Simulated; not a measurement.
# CaMg2As2, PBE: a self-consistent calculation at fixed positions

Program: an electronic-structure code (development build), plane waves with its own PAW datasets. The cell is strained, with displaced atoms. It was generated, and needn't be a real material.

## Input

Lengths are in Å, energies in eV and positions fractional. Keys for the starting density, mixing and convergence are left out.

```yaml
crystal:
  lattice:
    - [2.253811, 3.681266, -0.077124]
    - [-2.317096, 3.717804, 0.064284]
    - [-0.232313, -0.012178, 6.981881]
  atoms:
    - { symbol: Ca, position: [0.986515, 0.987727, 0.017382] }
    - { symbol: Mg, position: [0.338995, 0.321153, 0.63859] }
    - { symbol: Mg, position: [0.67393, 0.637119, 0.381148] }
    - { symbol: As, position: [0.314563, 0.34104, 0.25538] }
    - { symbol: As, position: [0.660404, 0.652673, 0.760701] }
kpoints:
  mp_grid: { grid: [5, 5, 3], shift: [0.5, 0.0, 0.5] }
magnetization:
  spin_polarized: false
scf:
  occupations: { method: fermi_dirac }
  lower_state_search: "off"
hamiltonian:
  pseudopotentials: { kind: paw }
  xc: pbe
basis:
  ecutwfc: 420
```

## Result

- Free energy: -15381.2609 eV per cell, -3076.2522 eV per atom (its zero depends on the PAW datasets)
- Energy extrapolated to zero smearing: -15381.2609 eV per cell
- Valence electrons: 60
- k-points at the start of the run: 38
- Spin: not polarised

Electrons near each atom are the smooth valence density's integral over a sphere (radii in Å: Ca 1.40, Mg 1.40, As 1.40). The spheres may overlap, only waves up to 11 Å⁻¹ are summed, and the values aren't ionic charges.

| Atom | Electrons |
|---|---|
| Ca 1 | 8.41 |
| Mg 2 | 9.01 |
| Mg 3 | 9.01 |
| As 4 | 14.21 |
| As 5 | 14.19 |

Long-wave Fourier components of the smooth valence density, as the integral over the cell of the density times exp(-iG·r), in electrons:

| h k l | d, Å | Re | Im |
|---|---|---|---|
| 0 0 1 | 6.971 | -3.52 | -0.17 |
| 0 1 0 | 3.913 | -15.0 | -0.85 |
| 1 0 0 | 3.855 | -12.0 | 0.01 |
| 1 1 0 | 3.699 | -11.4 | -0.65 |
| 0 1 1 | 3.492 | 2.35 | 1.40 |
| 0 0 2 | 3.486 | -16.7 | 0.95 |
| 1 0 -1 | 3.457 | 21.2 | 3.63 |
| 0 1 -1 | 3.338 | 20.4 | 1.71 |
| 1 0 1 | 3.296 | 1.03 | -2.15 |
| 1 1 -1 | 3.273 | 0.88 | 0.93 |
| 1 1 1 | 3.262 | 19.8 | 1.07 |
| 0 1 2 | 2.674 | 3.96 | -1.60 |
| 1 0 -2 | 2.661 | 25.7 | 4.13 |
| 1 1 -2 | 2.542 | 1.12 | 0.94 |

This state isn't known to be the ground state.
